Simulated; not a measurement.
# Ru2C2H6, r2SCAN: a self-consistent calculation at fixed positions

Program: an electronic-structure code (development build), plane waves with its own PAW datasets. The cell is a known structure type with other elements put in, at an estimated volume. It was generated, and needn't be a real material.

## Input

Lengths are in Å, energies in eV and positions fractional. Keys for the starting density, mixing and convergence are left out.

```yaml
crystal:
  lattice:
    - [4.43031495, 0.0, 0.0]
    - [-2.21515697, 3.83676647, 0.0]
    - [-2.21515697, 1.27891948, 4.78655281]
  atoms:
    - { symbol: Ru, position: [0.0, 0.0, 0.0] }
    - { symbol: Ru, position: [0.5, 0.5, 0.5] }
    - { symbol: C, position: [0.25, 0.75, 0.75] }
    - { symbol: C, position: [0.75, 0.25, 0.25] }
    - { symbol: H, position: [0.529, 0.75, 0.75] }
    - { symbol: H, position: [0.25, 0.029, 0.75] }
    - { symbol: H, position: [0.971, 0.471, 0.75] }
    - { symbol: H, position: [0.471, 0.25, 0.25] }
    - { symbol: H, position: [0.75, 0.971, 0.25] }
    - { symbol: H, position: [0.029, 0.529, 0.25] }
kpoints:
  mp_grid: { grid: [5, 5, 4], shift: [0.0, 0.0, 0.5] }
magnetization:
  spin_polarized: false
scf:
  occupations: { method: fermi_dirac }
  lower_state_search: "off"
hamiltonian:
  pseudopotentials: { kind: paw }
  xc: r2scan
basis:
  ecutwfc: 500
```

## Result

- Free energy: -12368.2925 eV per cell, -1236.8293 eV per atom (its zero depends on the PAW datasets)
- Energy extrapolated to zero smearing: -12368.1714 eV per cell
- Valence electrons: 46
- k-points at the start of the run: 30
- Spin: not polarised

Electrons near each atom are the smooth valence density's integral over a sphere (radii in Å: Ru 1.40, C 1.06, H 0.66). The spheres may overlap, only waves up to 11 Å⁻¹ are summed, and the values aren't ionic charges.

| Atom | Electrons |
|---|---|
| Ru 1 | 14.84 |
| Ru 2 | 14.84 |
| C 3 | 3.77 |
| C 4 | 3.77 |
| H 5 | 0.75 |
| H 6 | 0.75 |
| H 7 | 0.75 |
| H 8 | 0.75 |
| H 9 | 0.75 |
| H 10 | 0.75 |

Long-wave Fourier components of the smooth valence density, as its integral over the cell times exp(-iG·r), in electrons:

| h k l | d, Å | Re | Im |
|---|---|---|---|
| 1 -1 0 | 3.384 | 15.3 | 0.00 |
| 0 1 1 | 3.384 | 15.3 | 0.00 |
| 1 0 -1 | 3.384 | 15.3 | 0.00 |
| 1 0 1 | 2.621 | 21.4 | 0.00 |
| 0 1 -1 | 2.621 | 21.4 | 0.00 |
| 1 -1 -2 | 2.621 | 21.4 | 0.00 |
| 0 0 2 | 2.393 | 8.98 | 0.00 |
| 1 1 0 | 2.215 | 15.5 | 0.00 |
| 2 -1 -1 | 2.215 | 15.5 | 0.00 |
| 1 -2 -1 | 2.215 | 15.5 | 0.00 |
| 1 1 1 | 2.010 | 1.84 | 0.00 |
| 1 1 -1 | 2.010 | -1.84 | 0.00 |
| 1 -2 -2 | 2.010 | -1.85 | 0.00 |
| 2 -1 0 | 2.010 | -1.85 | 0.00 |

This state isn't known to be the ground state.
